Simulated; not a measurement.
# Li2Co2F8, a composed functional: a self-consistent calculation at fixed positions

Program: an electronic-structure code (development build), plane waves with its own PAW datasets. The cell matches entry 1000260 of the Crystallography Open Database, at 1.010 times its volume per atom.

## Input

Lengths are in Å, energies in eV and positions fractional. Keys for the starting density, mixing and convergence are left out.

```yaml
crystal:
  lattice:
    - [5.45313241, 0.0, 0.0]
    - [0.0, 4.66787894, 0.0]
    - [-2.27070384, 0.0, 5.07219368]
  atoms:
    - { symbol: Li, position: [0.5, 0.5, 0.0] }
    - { symbol: Li, position: [0.5, 0.0, 0.5] }
    - { symbol: Co, position: [0.0, 0.0, 0.0] }
    - { symbol: Co, position: [0.0, 0.5, 0.5] }
    - { symbol: F, position: [0.8532, 0.7948, 0.6684] }
    - { symbol: F, position: [0.1468, 0.2948, 0.8316] }
    - { symbol: F, position: [0.1468, 0.2052, 0.3316] }
    - { symbol: F, position: [0.8532, 0.7052, 0.1684] }
    - { symbol: F, position: [0.3246, 0.6853, 0.6213] }
    - { symbol: F, position: [0.6754, 0.1853, 0.8787] }
    - { symbol: F, position: [0.6754, 0.3147, 0.3787] }
    - { symbol: F, position: [0.3246, 0.8147, 0.1213] }
kpoints:
  mp_grid: { grid: [4, 4, 4], shift: [0.5, 0.5, 0.0] }
magnetization:
  spin_polarized: false
scf:
  occupations: { method: methfessel_paxton, width: 0.0349 }
  lower_state_search: "off"
hamiltonian:
  pseudopotentials: { kind: paw }
  xc: { exchange: { rpw86: 0.84, rpbe: 0.16 }, correlation: lda }
basis:
  ecutwfc: 420
```

## Result

- Free energy: -17369.6598 eV per cell, -1447.4716 eV per atom (its zero depends on the PAW datasets)
- Energy extrapolated to zero smearing: -17369.6598 eV per cell
- Valence electrons: 96
- k-points at the start of the run: 16
- Spin: not polarised

Electrons near each atom are the smooth valence density's integral over a sphere (radii in Å: Li 1.40, Co 1.39, F 0.96). The spheres may overlap, only waves up to 11 Å⁻¹ are summed, and the values aren't ionic charges.

| Atom | Electrons |
|---|---|
| Li 1 | 3.31 |
| Li 2 | 3.31 |
| Co 3 | 17.26 |
| Co 4 | 17.26 |
| F 5 | 6.69 |
| F 6 | 6.69 |
| F 7 | 6.69 |
| F 8 | 6.69 |
| F 9 | 6.72 |
| F 10 | 6.72 |
| F 11 | 6.72 |
| F 12 | 6.72 |

Long-wave Fourier components of the smooth valence density, as its integral over the cell times exp(-iG·r), in electrons:

| h k l | d, Å | Re | Im |
|---|---|---|---|
| 1 0 0 | 4.977 | 28.5 | 0.00 |
| 0 1 1 | 3.435 | 25.7 | 0.00 |
| 0 1 -1 | 3.435 | 25.7 | 0.00 |
| 1 1 0 | 3.405 | 1.52 | 0.00 |
| 1 -1 0 | 3.405 | -1.52 | 0.00 |
| 1 1 -1 | 3.283 | 34.5 | 0.00 |
| 1 -1 -1 | 3.283 | 34.5 | 0.00 |
| 1 0 -2 | 2.762 | 17.6 | 0.00 |
| 0 0 2 | 2.536 | 16.7 | 0.00 |
| 1 1 1 | 2.520 | 13.1 | 0.00 |
| 1 -1 1 | 2.520 | 13.1 | 0.00 |
| 2 0 0 | 2.489 | 8.75 | 0.00 |
| 1 1 -2 | 2.377 | 6.71 | 0.00 |
| 1 -1 -2 | 2.377 | -6.71 | 0.00 |

This state isn't known to be the ground state.
